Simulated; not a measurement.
# Pt6Be2, r2SCAN: a self-consistent calculation at fixed positions

Program: an electronic-structure code (development build), plane waves with its own PAW datasets. The cell is a known structure type with other elements put in, then strained and with its atoms displaced. It was generated, and needn't be a real material.

## Input

Lengths are in Å, energies in eV and positions fractional. Keys for the starting density, mixing and convergence are left out.

```yaml
crystal:
  lattice:
    - [-0.008618, 3.841068, -0.079013]
    - [3.859574, -0.008618, 0.039861]
    - [1.84655, 2.072676, -7.799854]
  atoms:
    - { symbol: Pt, position: [0.723312, 0.339488, 0.488554] }
    - { symbol: Pt, position: [0.258106, 0.782715, 0.552137] }
    - { symbol: Pt, position: [0.534178, 0.97014, 0.964783] }
    - { symbol: Pt, position: [0.987054, 0.449459, 0.991027] }
    - { symbol: Pt, position: [0.383034, 0.429707, 0.244218] }
    - { symbol: Pt, position: [0.636455, 0.664288, 0.764383] }
    - { symbol: Be, position: [0.155107, 0.019913, 0.767378] }
    - { symbol: Be, position: [0.987481, 0.870511, 0.256073] }
kpoints:
  mp_grid: { grid: [5, 5, 3], shift: [0.5, 0.0, 0.0] }
magnetization:
  spin_polarized: false
scf:
  occupations: { method: methfessel_paxton, width: 0.0556 }
  lower_state_search: "off"
hamiltonian:
  pseudopotentials: { kind: paw }
  xc: r2scan
basis:
  ecutwfc: 500
```

## Result

- Free energy: -75406.3344 eV per cell, -9425.7918 eV per atom (its zero depends on the PAW datasets)
- Energy extrapolated to zero smearing: -75406.3343 eV per cell
- Valence electrons: 112
- k-points at the start of the run: 38
- Spin: not polarised

Electrons near each atom are the smooth valence density's integral over a sphere (radii in Å: Pt 1.40, Be 1.31). The spheres may overlap, only waves up to 11 Å⁻¹ are summed, and the values aren't ionic charges.

| Atom | Electrons |
|---|---|
| Pt 1 | 17.10 |
| Pt 2 | 17.27 |
| Pt 3 | 17.50 |
| Pt 4 | 17.19 |
| Pt 5 | 17.05 |
| Pt 6 | 17.69 |
| Be 7 | 2.46 |
| Be 8 | 1.71 |

Long-wave Fourier components of the smooth valence density, as its integral over the cell times exp(-iG·r), in electrons:

| h k l | d, Å | Re | Im |
|---|---|---|---|
| 0 0 1 | 7.774 | 2.70 | 8.63 |
| 0 0 2 | 3.887 | 20.6 | 2.66 |
| 0 1 0 | 3.763 | -20.7 | 6.19 |
| 1 0 1 | 3.763 | -11.0 | 2.45 |
| 0 1 1 | 3.728 | -17.4 | 6.89 |
| 1 0 0 | 3.692 | -19.0 | 3.94 |
| 1 0 2 | 3.146 | 2.01 | 0.92 |
| 0 1 -1 | 3.126 | 21.6 | -9.48 |
| 0 1 2 | 3.066 | 15.4 | -6.18 |
| 1 0 -1 | 3.026 | 13.3 | 4.17 |
| 1 -1 0 | 2.727 | -16.2 | 2.03 |
| 1 1 1 | 2.716 | -17.2 | -5.05 |
| 1 -1 1 | 2.608 | -0.39 | 8.99 |
| 0 0 3 | 2.591 | -1.33 | 13.4 |

This state isn't known to be the ground state.
